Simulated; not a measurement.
# Er2S4Tl2, PBE: a self-consistent calculation at fixed positions

Program: an electronic-structure code (development build), plane waves with its own PAW datasets. The cell matches entry 1527313 of the Crystallography Open Database, at 0.992 times its volume per atom.

## Input

Lengths are in Å, energies in eV and positions fractional. Keys for the starting density, mixing and convergence are left out.

```yaml
crystal:
  lattice:
    - [1.97491306, -1.14021439, 14.91779825]
    - [-1.97491306, 1.14021439, 7.45889912]
    - [1.97491306, 3.42064316, 0.0]
  atoms:
    - { symbol: Er, position: [0.0, 0.0, 0.0], spin: 3.0 }
    - { symbol: Er, position: [0.5, 0.0, 0.5], spin: -3.0 }
    - { symbol: S, position: [0.27, 0.27, 0.0], spin: 0.0 }
    - { symbol: S, position: [0.77, 0.27, 0.5], spin: 0.0 }
    - { symbol: S, position: [0.23, 0.73, 0.5], spin: 0.0 }
    - { symbol: S, position: [0.73, 0.73, 0.0], spin: 0.0 }
    - { symbol: Tl, position: [0.0, 0.5, 0.5], spin: 0.0 }
    - { symbol: Tl, position: [0.5, 0.5, 0.0], spin: 0.0 }
kpoints:
  mp_grid: { grid: [3, 5, 5], shift: [0.0, 0.5, 0.5] }
magnetization:
  spin_polarized: true
scf:
  occupations: { method: cold, width: 0.0701 }
hamiltonian:
  pseudopotentials: { kind: paw }
  xc: pbe
basis:
  ecutwfc: 420
```

## Result

- Free energy: -50682.0156 eV per cell, -6335.2519 eV per atom (its zero depends on the PAW datasets)
- Energy extrapolated to zero smearing: -50682.0158 eV per cell
- Valence electrons: 94
- k-points at the start of the run: 24
- Spin: collinear
- Total spin moment of the cell: about 0.0 μB

Electrons near each atom are the smooth valence density's integral over a sphere (radii in Å: Er 1.40, S 1.32, Tl 1.40). The spheres may overlap, only waves up to 11 Å⁻¹ are summed, and the values aren't ionic charges. The spin moments are the program's own, from other spheres that don't overlap.

| Atom | Electrons | Spin moment, μB |
|---|---|---|
| Er 1 | 19.94 | 2.77 |
| Er 2 | 19.94 | -2.77 |
| S 3 | 5.38 | -0.02 |
| S 4 | 5.38 | 0.02 |
| S 5 | 5.38 | 0.02 |
| S 6 | 5.38 | -0.02 |
| Tl 7 | 11.15 | -0.01 |
| Tl 8 | 11.15 | 0.01 |

Long-wave Fourier components of the smooth valence density, as its integral over the cell times exp(-iG·r), in electrons:

| h k l | d, Å | Re | Im |
|---|---|---|---|
| 2 1 0 | 7.459 | 25.2 | 0.00 |
| 4 2 0 | 3.729 | 38.8 | 0.00 |
| 0 1 0 | 3.381 | 13.7 | 0.00 |
| 1 0 1 | 3.381 | 13.7 | 0.00 |
| 1 0 -1 | 3.381 | 13.7 | 0.00 |
| 2 0 0 | 3.271 | 33.5 | 0.00 |
| 1 1 1 | 3.271 | 33.6 | 0.00 |
| 1 1 -1 | 3.271 | 33.6 | 0.00 |
| 2 2 0 | 2.918 | 50.7 | 0.00 |
| 3 1 1 | 2.918 | 50.7 | 0.00 |
| 3 1 -1 | 2.918 | 50.7 | 0.00 |
| 4 1 0 | 2.718 | 9.35 | 0.00 |
| 3 2 1 | 2.718 | 9.35 | 0.00 |
| 3 2 -1 | 2.718 | 9.35 | 0.00 |

This state isn't known to be the ground state. An open f shell has many self-consistent states, and a run often ends in a higher one.
